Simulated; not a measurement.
# Zn2SrSb2, HSE06: a self-consistent calculation at fixed positions

Program: an electronic-structure code (development build), plane waves with its own PAW datasets. The cell is strained, with displaced atoms. It was generated, and needn't be a real material.

## Input

Lengths are in Å, energies in eV and positions fractional. Keys for the starting density, mixing and convergence are left out.

```yaml
crystal:
  lattice:
    - [2.310063, 3.884576, -0.032089]
    - [-2.33852, 3.901006, -0.040271]
    - [0.01403, -0.071634, 7.68004]
  atoms:
    - { symbol: Zn, position: [0.326832, 0.332546, 0.631196] }
    - { symbol: Zn, position: [0.679219, 0.649963, 0.373997] }
    - { symbol: Sr, position: [0.971997, 0.020686, 0.99868] }
    - { symbol: Sb, position: [0.315636, 0.337148, 0.261836] }
    - { symbol: Sb, position: [0.653663, 0.68394, 0.73916] }
kpoints:
  mp_grid: { grid: [3, 3, 1], shift: [0, 0, 0] }
magnetization:
  spin_polarized: false
scf:
  occupations: { method: fermi_dirac, width: 0.0311 }
hamiltonian:
  pseudopotentials: { kind: paw }
  xc: hse06
basis:
  ecutwfc: 420
```

## Result

The hybrid ran on the mesh above. Its free energy and density were then corrected to a 5×5×3 mesh, by adding the change that a PBE run showed between the two meshes.

- Free energy: -23165.0499 eV per cell, -4633.0100 eV per atom (its zero depends on the PAW datasets)
- Valence electrons: 64
- k-points at the start of the run: 5
- Spin: not polarised

Electrons near each atom are the smooth valence density's integral over a sphere (radii in Å: Zn 1.40, Sr 1.40, Sb 1.40). The spheres may overlap, only waves up to 11 Å⁻¹ are summed, and the values aren't ionic charges.

| Atom | Electrons |
|---|---|
| Zn 1 | 11.04 |
| Zn 2 | 11.04 |
| Sr 3 | 8.02 |
| Sb 4 | 13.25 |
| Sb 5 | 13.25 |

Long-wave Fourier components of the smooth valence density, as its integral over the cell times exp(-iG·r), in electrons:

| h k l | d, Å | Re | Im |
|---|---|---|---|
| 0 0 1 | 7.679 | -8.89 | 0.32 |
| 0 1 0 | 4.004 | -14.5 | -0.68 |
| 1 0 0 | 3.979 | -13.2 | 0.19 |
| 1 1 0 | 3.892 | -15.5 | -0.43 |
| 0 0 2 | 3.840 | -16.1 | 0.27 |
| 0 1 -1 | 3.568 | 19.8 | -2.24 |
| 1 0 -1 | 3.542 | 17.5 | 2.76 |
| 0 1 1 | 3.532 | 6.10 | 1.22 |
| 1 0 1 | 3.523 | 5.89 | -1.19 |
| 1 1 -1 | 3.498 | 7.08 | 0.60 |
| 1 1 1 | 3.446 | 17.7 | 0.66 |
| 0 1 -2 | 2.789 | 23.7 | 0.28 |
| 1 0 -2 | 2.772 | 24.8 | 1.45 |
| 1 1 -2 | 2.759 | 1.64 | -0.40 |

This state isn't known to be the ground state.
